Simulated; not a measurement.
# NiAu, r2SCAN: a self-consistent calculation at fixed positions

Program: an electronic-structure code (development build), plane waves with its own PAW datasets. The cell is a known structure type with other elements put in, at an estimated volume. It was generated, and needn't be a real material.

## Input

Lengths are in Å, energies in eV and positions fractional. Keys for the starting density, mixing and convergence are left out.

```yaml
crystal:
  lattice:
    - [0.0, 2.513092, 2.513092]
    - [2.513092, 0.0, 2.513092]
    - [2.513092, 2.513092, 0.0]
  atoms:
    - { symbol: Ni, position: [0.0, 0.0, 0.0] }
    - { symbol: Au, position: [0.5, 0.5, 0.5] }
kpoints:
  mp_grid: { grid: [6, 6, 6], shift: [0.0, 0.0, 0.0] }
magnetization:
  spin_polarized: false
scf:
  occupations: { method: fermi_dirac, width: 0.0158 }
  lower_state_search: "off"
hamiltonian:
  pseudopotentials: { kind: paw }
  xc: r2scan
basis:
  ecutwfc: 500
```

## Result

- Free energy: -19007.7938 eV per cell, -9503.8969 eV per atom (its zero depends on the PAW datasets)
- Energy extrapolated to zero smearing: -19007.7929 eV per cell
- Valence electrons: 37
- k-points at the start of the run: 16
- Spin: not polarised

Electrons near each atom are the smooth valence density's integral over a sphere (radii in Å: Ni 1.38, Au 1.40). The spheres may overlap, only waves up to 11 Å⁻¹ are summed, and the values aren't ionic charges.

| Atom | Electrons |
|---|---|
| Ni 1 | 17.73 |
| Au 2 | 18.01 |

Long-wave Fourier components of the smooth valence density, as its integral over the cell times exp(-iG·r), in electrons:

| h k l | d, Å | Re | Im |
|---|---|---|---|
| 0 0 1 | 2.902 | 2.03 | 0.00 |
| 0 1 0 | 2.902 | 2.03 | 0.00 |
| 1 0 0 | 2.902 | 2.03 | 0.00 |
| 1 1 1 | 2.902 | 2.03 | 0.00 |
| 0 1 1 | 2.513 | 22.1 | 0.00 |
| 1 0 1 | 2.513 | 22.1 | 0.00 |
| 1 1 0 | 2.513 | 22.1 | 0.00 |
| 0 1 -1 | 1.777 | 15.2 | 0.00 |
| 1 0 -1 | 1.777 | 15.2 | 0.00 |
| 1 1 2 | 1.777 | 15.2 | 0.00 |
| 1 2 1 | 1.777 | 15.2 | 0.00 |
| 1 -1 0 | 1.777 | 15.2 | 0.00 |
| 2 1 1 | 1.777 | 15.2 | 0.00 |
| 0 1 2 | 1.516 | 4.11 | 0.00 |

This state isn't known to be the ground state.
